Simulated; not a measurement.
# TlBiGe2Br4O2, PBE: a self-consistent calculation at fixed positions

Program: an electronic-structure code (development build), plane waves with its own PAW datasets. The cell is a stack of two films. It was generated, and needn't be a real material.

## Input

Lengths are in Å, energies in eV and positions fractional. Keys for the starting density, mixing and convergence are left out.

```yaml
crystal:
  lattice:
    - [7.633071, 0.102817, -0.027036]
    - [-0.054289, -4.096253, 0.001842]
    - [-0.028793, -0.003714, 8.253361]
  atoms:
    - { symbol: Tl, position: [0.872771, 0.435888, 0.103812] }
    - { symbol: Bi, position: [0.373643, 0.916791, 0.102943] }
    - { symbol: Ge, position: [0.073715, 0.915665, 0.324558] }
    - { symbol: Ge, position: [0.50147, 0.445283, 0.280051] }
    - { symbol: Br, position: [0.711311, 0.893324, 0.570872] }
    - { symbol: Br, position: [0.359424, 0.372963, 0.809388] }
    - { symbol: Br, position: [0.139308, 0.849627, 0.568273] }
    - { symbol: Br, position: [0.921704, 0.323097, 0.799289] }
    - { symbol: O, position: [0.549584, 0.373458, 0.574275] }
    - { symbol: O, position: [0.537582, 0.807737, 0.816368] }
kpoints:
  mp_grid: { grid: [3, 5, 2], shift: [0.0, 0.0, 0.5] }
magnetization:
  spin_polarized: false
scf:
  occupations: { method: fermi_dirac }
  lower_state_search: "off"
hamiltonian:
  pseudopotentials: { kind: paw }
  xc: pbe
basis:
  ecutwfc: 420
```

## Result

- Free energy: -44688.2857 eV per cell, -4468.8286 eV per atom (its zero depends on the PAW datasets)
- Energy extrapolated to zero smearing: -44688.1664 eV per cell
- Valence electrons: 96
- k-points at the start of the run: 15
- Spin: not polarised

Electrons near each atom are the smooth valence density's integral over a sphere (radii in Å: Tl 1.40, Bi 1.40, Ge 1.40, Br 1.40, O 0.95). The spheres may overlap, only waves up to 11 Å⁻¹ are summed, and the values aren't ionic charges.

| Atom | Electrons |
|---|---|
| Tl 1 | 11.23 |
| Bi 2 | 12.82 |
| Ge 3 | 12.98 |
| Ge 4 | 12.64 |
| Br 5 | 5.79 |
| Br 6 | 5.87 |
| Br 7 | 6.27 |
| Br 8 | 6.05 |
| O 9 | 5.29 |
| O 10 | 5.30 |

Long-wave Fourier components of the smooth valence density, as its integral over the cell times exp(-iG·r), in electrons:

| h k l | d, Å | Re | Im |
|---|---|---|---|
| 0 0 1 | 8.253 | 1.84 | -14.9 |
| 1 0 0 | 7.631 | -9.80 | -4.30 |
| 1 0 -1 | 5.623 | 3.68 | 0.94 |
| 1 0 1 | 5.583 | -9.27 | -3.14 |
| 0 0 2 | 4.127 | -13.5 | -6.87 |
| 0 1 0 | 4.095 | -1.02 | 3.82 |
| 2 0 0 | 3.815 | 22.6 | 5.82 |
| 0 1 1 | 3.670 | -1.23 | -3.17 |
| 0 1 -1 | 3.667 | -7.36 | -2.05 |
| 1 -1 0 | 3.649 | 1.80 | -15.5 |
| 1 0 -2 | 3.640 | -0.42 | -0.56 |
| 1 0 2 | 3.619 | 8.95 | 7.43 |
| 1 1 0 | 3.569 | 17.0 | -11.7 |
| 2 0 -1 | 3.473 | -5.03 | 35.8 |

This state isn't known to be the ground state.
